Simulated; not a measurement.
# Si2O8Fe4, r2SCAN: a self-consistent calculation at fixed positions

Program: an electronic-structure code (development build), plane waves with its own PAW datasets. The cell is disordered. It was generated, and needn't be a real material.

## Input

Lengths are in Å, energies in eV and positions fractional. Keys for the starting density, mixing and convergence are left out.

```yaml
crystal:
  lattice:
    - [5.363715, 0.607957, 0.044195]
    - [-0.267867, 5.041649, -0.002083]
    - [-0.97679, -0.781499, 5.287867]
  atoms:
    - { symbol: Si, position: [0.778211, 0.182087, 0.755842] }
    - { symbol: Si, position: [0.80552, 0.564704, 0.065363] }
    - { symbol: O, position: [0.603611, 0.226034, 0.070188] }
    - { symbol: O, position: [0.428793, 0.397643, 0.717699] }
    - { symbol: O, position: [0.117716, 0.226223, 0.642199] }
    - { symbol: O, position: [0.375719, 0.121936, 0.483709] }
    - { symbol: O, position: [0.179719, 0.413806, 0.409343] }
    - { symbol: O, position: [0.912237, 0.932367, 0.281797] }
    - { symbol: O, position: [0.240163, 0.813693, 0.353217] }
    - { symbol: O, position: [0.082991, 0.078262, 0.085342] }
    - { symbol: Fe, position: [0.25205, 0.489139, 0.036794] }
    - { symbol: Fe, position: [0.615926, 0.489234, 0.429699] }
    - { symbol: Fe, position: [0.482417, 0.850934, 0.832413] }
    - { symbol: Fe, position: [0.014461, 0.752161, 0.643965] }
kpoints:
  mp_grid: { grid: [4, 4, 4], shift: [0.5, 0.5, 0.0] }
magnetization:
  spin_polarized: false
scf:
  occupations: { method: fermi_dirac }
  lower_state_search: "off"
hamiltonian:
  pseudopotentials: { kind: paw }
  xc: r2scan
basis:
  ecutwfc: 500
```

## Result

- Free energy: -23732.6326 eV per cell, -1695.1880 eV per atom (its zero depends on the PAW datasets)
- Energy extrapolated to zero smearing: -23732.3372 eV per cell
- Valence electrons: 120
- k-points at the start of the run: 32
- Spin: not polarised

Electrons near each atom are the smooth valence density's integral over a sphere (radii in Å: Si 1.40, O 0.95, Fe 1.40). The spheres may overlap, only waves up to 11 Å⁻¹ are summed, and the values aren't ionic charges.

| Atom | Electrons |
|---|---|
| Si 1 | 3.55 |
| Si 2 | 3.46 |
| O 3 | 5.59 |
| O 4 | 5.61 |
| O 5 | 5.50 |
| O 6 | 5.45 |
| O 7 | 5.46 |
| O 8 | 5.42 |
| O 9 | 5.41 |
| O 10 | 5.40 |
| Fe 11 | 15.54 |
| Fe 12 | 15.51 |
| Fe 13 | 15.39 |
| Fe 14 | 15.39 |

Long-wave Fourier components of the smooth valence density, as the integral over the cell of the density times exp(-iG·r), in electrons:

| h k l | d, Å | Re | Im |
|---|---|---|---|
| 1 0 0 | 5.300 | -6.41 | -19.1 |
| 0 0 1 | 5.296 | -7.37 | 6.93 |
| 0 1 0 | 5.000 | -12.3 | 6.47 |
| 1 0 -1 | 4.139 | -8.16 | -2.00 |
| 0 1 -1 | 3.888 | 14.7 | -9.30 |
| 1 1 0 | 3.703 | 7.50 | 11.0 |
| 1 -1 0 | 3.574 | 9.69 | -3.17 |
| 1 0 1 | 3.447 | -3.19 | -9.75 |
| 0 1 1 | 3.427 | -6.34 | 3.42 |
| 1 1 -1 | 3.406 | -5.02 | 17.0 |
| 1 -1 -1 | 3.007 | -8.44 | 33.2 |
| 1 -1 1 | 2.919 | -12.0 | 18.6 |
| 1 1 1 | 2.763 | -2.15 | -6.53 |
| 2 0 0 | 2.650 | 11.6 | -13.6 |

This state isn't known to be the ground state. Spin polarisation was switched off, and a magnetic state may lie much lower.
